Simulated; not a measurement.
# NiSnF6, LDA with spin-orbit coupling: a self-consistent calculation at fixed positions

Program: an electronic-structure code (development build), plane waves with its own PAW datasets. The cell is strained, with displaced atoms. It was generated, and needn't be a real material.

## Input

Lengths are in Å, energies in eV and positions fractional. Keys for the starting density, mixing and convergence are left out.

```yaml
crystal:
  lattice:
    - [2.609806, 4.516339, 0.000451]
    - [-2.609407, 4.516109, -0.003017]
    - [-2.606452, 1.50397, 4.644644]
  atoms:
    - { symbol: Ni, position: [0.488587, 0.019686, 0.46878], spin: 2, spin_axis: [-0.47097, 0.27176, 0.83925] }
    - { symbol: Sn, position: [0.016493, 0.96638, 0.031401] }
    - { symbol: F, position: [0.416138, 0.562077, 0.274143] }
    - { symbol: F, position: [0.011351, 0.190474, 0.218564] }
    - { symbol: F, position: [0.78922, 0.754005, 0.274694] }
    - { symbol: F, position: [0.569674, 0.444073, 0.719147] }
    - { symbol: F, position: [0.990902, 0.827846, 0.764332] }
    - { symbol: F, position: [0.222412, 0.217042, 0.742095] }
kpoints:
  mp_grid: { grid: [4, 5, 4], shift: [0.5, 0.0, 0.0] }
magnetization:
  noncollinear: true
  spin_orbit: true
scf:
  occupations: { method: fermi_dirac }
hamiltonian:
  pseudopotentials: { kind: paw_fr }
  xc: lda
basis:
  ecutwfc: 420
```

## Result

- Free energy: -16414.2434 eV per cell, -2051.7804 eV per atom (its zero depends on the PAW datasets)
- Energy extrapolated to zero smearing: -16414.2106 eV per cell
- Valence electrons: 74
- k-points at the start of the run: 80
- Spin: spinor wavefunctions
- Total spin moment of the cell: about (-1.5, -0.2, 1.3) μB

Electrons near each atom are the smooth valence density's integral over a sphere (radii in Å: Ni 1.38, Sn 1.40, F 0.96). The spheres may overlap, only waves up to 11 Å⁻¹ are summed, and the values aren't ionic charges. The spin moments are the program's own, under a smooth weight round each atom that overlaps its neighbours', so an atom can show some of a neighbour's spin and they needn't add up to the total.

| Atom | Electrons | Spin moment (x, y, z), μB |
|---|---|---|
| Ni 1 | 16.55 | -1.22, -0.14, 1.01 |
| Sn 2 | 12.84 | -0.01, 0.00, 0.01 |
| F 3 | 6.70 | -0.04, 0.00, 0.03 |
| F 4 | 6.69 | -0.04, 0.00, 0.03 |
| F 5 | 6.62 | -0.06, -0.01, 0.05 |
| F 6 | 6.59 | -0.07, -0.01, 0.06 |
| F 7 | 6.65 | -0.03, 0.00, 0.03 |
| F 8 | 6.59 | -0.07, -0.01, 0.06 |

Long-wave Fourier components of the smooth valence density, as the integral over the cell of the density times exp(-iG·r), in electrons:

| h k l | d, Å | Re | Im |
|---|---|---|---|
| 0 0 1 | 4.647 | -6.55 | -4.79 |
| 1 0 0 | 4.300 | -1.09 | -2.80 |
| 1 1 0 | 4.297 | -0.04 | 1.23 |
| 0 1 1 | 4.297 | 3.17 | -0.44 |
| 0 1 0 | 3.794 | 18.8 | 0.20 |
| 1 0 -1 | 3.790 | 21.5 | -1.11 |
| 1 1 1 | 3.789 | 17.5 | 1.37 |
| 1 0 1 | 2.761 | 27.0 | 0.15 |
| 1 1 -1 | 2.760 | 24.4 | -2.34 |
| 0 1 2 | 2.758 | 17.4 | 1.93 |
| 1 -1 -1 | 2.610 | 2.94 | -1.17 |
| 2 1 0 | 2.608 | 9.29 | -0.62 |
| 1 2 1 | 2.608 | 7.17 | 1.04 |
| 0 1 -1 | 2.374 | -7.48 | 4.12 |

This state isn't known to be the ground state.
